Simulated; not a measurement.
# RbO3Ta, PBE: a self-consistent calculation at fixed positions

Program: an electronic-structure code (development build), plane waves with its own PAW datasets. The cell is a known structure type with other elements put in, then strained and with its atoms displaced. It was generated, and needn't be a real material.

## Input

Lengths are in Å, energies in eV and positions fractional. Keys for the starting density, mixing and convergence are left out.

```yaml
crystal:
  lattice:
    - [4.063934, -0.000309, 0.001539]
    - [-0.000309, 4.064059, 3.0e-05]
    - [0.001539, 3.0e-05, 4.068043]
  atoms:
    - { symbol: Rb, position: [0.494885, 0.496316, 0.494433] }
    - { symbol: O, position: [0.508745, 0.003592, 0.986698] }
    - { symbol: O, position: [0.034221, 0.509297, 0.993631] }
    - { symbol: O, position: [0.982191, 0.009575, 0.496783] }
    - { symbol: Ta, position: [0.98587, 0.991716, 0.001434] }
kpoints:
  mp_grid: { grid: [5, 5, 5], shift: [0.5, 0.5, 0.0] }
magnetization:
  spin_polarized: false
scf:
  occupations: { method: fermi_dirac }
  lower_state_search: "off"
hamiltonian:
  pseudopotentials: { kind: paw }
  xc: pbe
basis:
  ecutwfc: 420
```

## Result

- Free energy: -14907.2281 eV per cell, -2981.4456 eV per atom (its zero depends on the PAW datasets)
- Energy extrapolated to zero smearing: -14907.2281 eV per cell
- Valence electrons: 40
- k-points at the start of the run: 63
- Spin: not polarised

Electrons near each atom are the smooth valence density's integral over a sphere (radii in Å: Rb 1.40, O 0.95, Ta 1.40). The spheres may overlap, only waves up to 11 Å⁻¹ are summed, and the values aren't ionic charges.

| Atom | Electrons |
|---|---|
| Rb 1 | 7.59 |
| O 2 | 5.75 |
| O 3 | 5.74 |
| O 4 | 5.74 |
| Ta 5 | 11.59 |

Long-wave Fourier components of the smooth valence density, as the integral over the cell of the density times exp(-iG·r), in electrons:

| h k l | d, Å | Re | Im |
|---|---|---|---|
| 0 0 1 | 4.068 | 7.84 | 0.26 |
| 0 1 0 | 4.064 | 7.85 | 0.20 |
| 1 0 0 | 4.064 | 7.70 | 0.34 |
| 1 0 1 | 2.876 | 5.57 | -0.70 |
| 0 1 1 | 2.875 | 5.61 | 1.03 |
| 0 1 -1 | 2.875 | 5.62 | 0.67 |
| 1 0 -1 | 2.874 | 5.51 | -0.29 |
| 1 -1 0 | 2.874 | 5.61 | 1.85 |
| 1 1 0 | 2.873 | 5.73 | 2.87 |
| 1 -1 1 | 2.348 | -9.11 | -0.46 |
| 1 1 1 | 2.348 | -9.12 | 0.96 |
| 1 -1 -1 | 2.347 | -9.07 | 0.88 |
| 1 1 -1 | 2.346 | -9.02 | 2.29 |
| 0 0 2 | 2.034 | 14.8 | 0.97 |

This state isn't known to be the ground state.
